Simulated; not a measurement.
# Ge4S4La2P4, r2SCAN: a self-consistent calculation at fixed positions

Program: an electronic-structure code (development build), plane waves with its own PAW datasets. The cell is a stack of two films. It was generated, and needn't be a real material.

## Input

Lengths are in Å, energies in eV and positions fractional. Keys for the starting density, mixing and convergence are left out.

```yaml
crystal:
  lattice:
    - [11.662766, -0.108725, -0.071734]
    - [0.034784, -3.814436, 0.001943]
    - [-0.044767, -0.003789, 7.375196]
  atoms:
    - { symbol: Ge, position: [0.501912, 0.796989, 0.351369] }
    - { symbol: Ge, position: [0.023372, 0.297525, 0.159753] }
    - { symbol: Ge, position: [0.677564, 0.812567, 0.37548] }
    - { symbol: Ge, position: [0.176262, 0.209087, 0.180951] }
    - { symbol: S, position: [0.94372, 0.791982, 0.355904] }
    - { symbol: S, position: [0.463047, 0.220063, 0.131751] }
    - { symbol: S, position: [0.257204, 0.782071, 0.363161] }
    - { symbol: S, position: [0.729918, 0.262007, 0.184568] }
    - { symbol: La, position: [0.884761, 0.558203, 0.871818] }
    - { symbol: La, position: [0.33538, 0.093303, 0.663874] }
    - { symbol: P, position: [0.2483, 0.480704, 0.891342] }
    - { symbol: P, position: [0.96826, 0.028253, 0.69874] }
    - { symbol: P, position: [0.609715, 0.090282, 0.877085] }
    - { symbol: P, position: [0.609579, 0.583168, 0.695589] }
kpoints:
  mp_grid: { grid: [2, 5, 3], shift: [0.0, 0.0, 0.0] }
magnetization:
  spin_polarized: false
scf:
  occupations: { method: fermi_dirac }
  lower_state_search: "off"
hamiltonian:
  pseudopotentials: { kind: paw }
  xc: r2scan
basis:
  ecutwfc: 500
```

## Result

- Free energy: -36394.2605 eV per cell, -2599.5900 eV per atom (its zero depends on the PAW datasets)
- Energy extrapolated to zero smearing: -36394.1304 eV per cell
- Valence electrons: 122
- k-points at the start of the run: 16
- Spin: not polarised

Electrons near each atom are the smooth valence density's integral over a sphere (radii in Å: Ge 1.40, S 1.32, La 1.40, P 1.39). The spheres may overlap, only waves up to 11 Å⁻¹ are summed, and the values aren't ionic charges.

| Atom | Electrons |
|---|---|
| Ge 1 | 13.25 |
| Ge 2 | 13.77 |
| Ge 3 | 13.21 |
| Ge 4 | 13.70 |
| S 5 | 5.09 |
| S 6 | 5.20 |
| S 7 | 5.38 |
| S 8 | 5.28 |
| La 9 | 8.46 |
| La 10 | 8.36 |
| P 11 | 4.51 |
| P 12 | 4.59 |
| P 13 | 4.34 |
| P 14 | 4.44 |

Long-wave Fourier components of the smooth valence density, as its integral over the cell times exp(-iG·r), in electrons:

| h k l | d, Å | Re | Im |
|---|---|---|---|
| 1 0 0 | 11.661 | -1.27 | -0.98 |
| 0 0 1 | 7.375 | -0.30 | -31.0 |
| 1 0 -1 | 6.268 | 20.9 | -4.24 |
| 1 0 1 | 6.199 | 15.8 | -6.56 |
| 2 0 0 | 5.830 | 6.13 | -9.98 |
| 2 0 -1 | 4.601 | 22.9 | 6.07 |
| 2 0 1 | 4.547 | -19.1 | -6.12 |
| 3 0 0 | 3.887 | 6.97 | 10.0 |
| 0 1 0 | 3.814 | 8.19 | -2.62 |
| 0 0 2 | 3.687 | -24.8 | 6.43 |
| 1 1 0 | 3.645 | -28.7 | -23.3 |
| 1 -1 0 | 3.605 | 8.43 | 16.9 |
| 1 0 -2 | 3.528 | 15.0 | 21.8 |
| 1 0 2 | 3.503 | -23.2 | -12.5 |

This state isn't known to be the ground state.
